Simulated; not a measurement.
# La4Re2B4, a composed functional: a self-consistent calculation at fixed positions

Program: an electronic-structure code (development build), plane waves with its own PAW datasets. The cell is a known structure type with other elements put in, then strained and with its atoms displaced. It was generated, and needn't be a real material.

## Input

Lengths are in Å, energies in eV and positions fractional. Keys for the starting density, mixing and convergence are left out.

```yaml
crystal:
  lattice:
    - [7.105844, -0.117179, 0.059632]
    - [-0.117179, 7.150407, 0.009969]
    - [0.032242, 0.00539, 3.831944]
  atoms:
    - { symbol: La, position: [0.184452, 0.678406, 0.502901] }
    - { symbol: La, position: [0.31672, 0.194824, 0.541342] }
    - { symbol: La, position: [0.805202, 0.323071, 0.508734] }
    - { symbol: La, position: [0.662734, 0.832419, 0.474369] }
    - { symbol: Re, position: [0.973126, 0.97068, 0.999864] }
    - { symbol: Re, position: [0.469469, 0.48543, 0.015771] }
    - { symbol: B, position: [0.388485, 0.936133, 0.017225] }
    - { symbol: B, position: [0.113378, 0.371566, 0.048531] }
    - { symbol: B, position: [0.635726, 0.092395, 0.985706] }
    - { symbol: B, position: [0.868803, 0.637608, 0.98997] }
kpoints:
  mp_grid: { grid: [3, 3, 5], shift: [0.0, 0.0, 0.5] }
magnetization:
  spin_polarized: false
scf:
  occupations: { method: methfessel_paxton, width: 0.0865 }
  lower_state_search: "off"
hamiltonian:
  pseudopotentials: { kind: paw }
  xc: { exchange: r2scan, correlation: pbe }
basis:
  ecutwfc: 500
```

## Result

- Free energy: -47434.5054 eV per cell, -4743.4505 eV per atom (its zero depends on the PAW datasets)
- Energy extrapolated to zero smearing: -47434.5038 eV per cell
- Valence electrons: 86
- k-points at the start of the run: 23
- Spin: not polarised

Electrons near each atom are the smooth valence density's integral over a sphere (radii in Å: La 1.40, Re 1.40, B 1.15). The spheres may overlap, only waves up to 11 Å⁻¹ are summed, and the values aren't ionic charges.

| Atom | Electrons |
|---|---|
| La 1 | 8.30 |
| La 2 | 8.40 |
| La 3 | 8.28 |
| La 4 | 8.39 |
| Re 5 | 13.35 |
| Re 6 | 13.43 |
| B 7 | 2.53 |
| B 8 | 2.47 |
| B 9 | 2.62 |
| B 10 | 2.45 |

Long-wave Fourier components of the smooth valence density, as its integral over the cell times exp(-iG·r), in electrons:

| h k l | d, Å | Re | Im |
|---|---|---|---|
| 0 1 0 | 7.147 | 0.55 | 0.30 |
| 1 0 0 | 7.102 | -1.63 | -0.14 |
| 1 -1 0 | 5.123 | 14.0 | 1.85 |
| 1 1 0 | 4.957 | 11.9 | 8.21 |
| 0 0 1 | 3.832 | 5.45 | -0.55 |
| 0 2 0 | 3.574 | 7.08 | 6.31 |
| 2 0 0 | 3.551 | 4.87 | 5.63 |
| 1 0 1 | 3.396 | 1.66 | 0.92 |
| 0 1 1 | 3.381 | 2.56 | 2.01 |
| 0 1 -1 | 3.372 | -0.75 | -0.12 |
| 1 0 -1 | 3.349 | 0.03 | -0.37 |
| 1 -2 0 | 3.235 | 7.57 | -0.21 |
| 2 -1 0 | 3.223 | -7.43 | -3.02 |
| 1 2 0 | 3.151 | -9.85 | 1.32 |

This state isn't known to be the ground state.
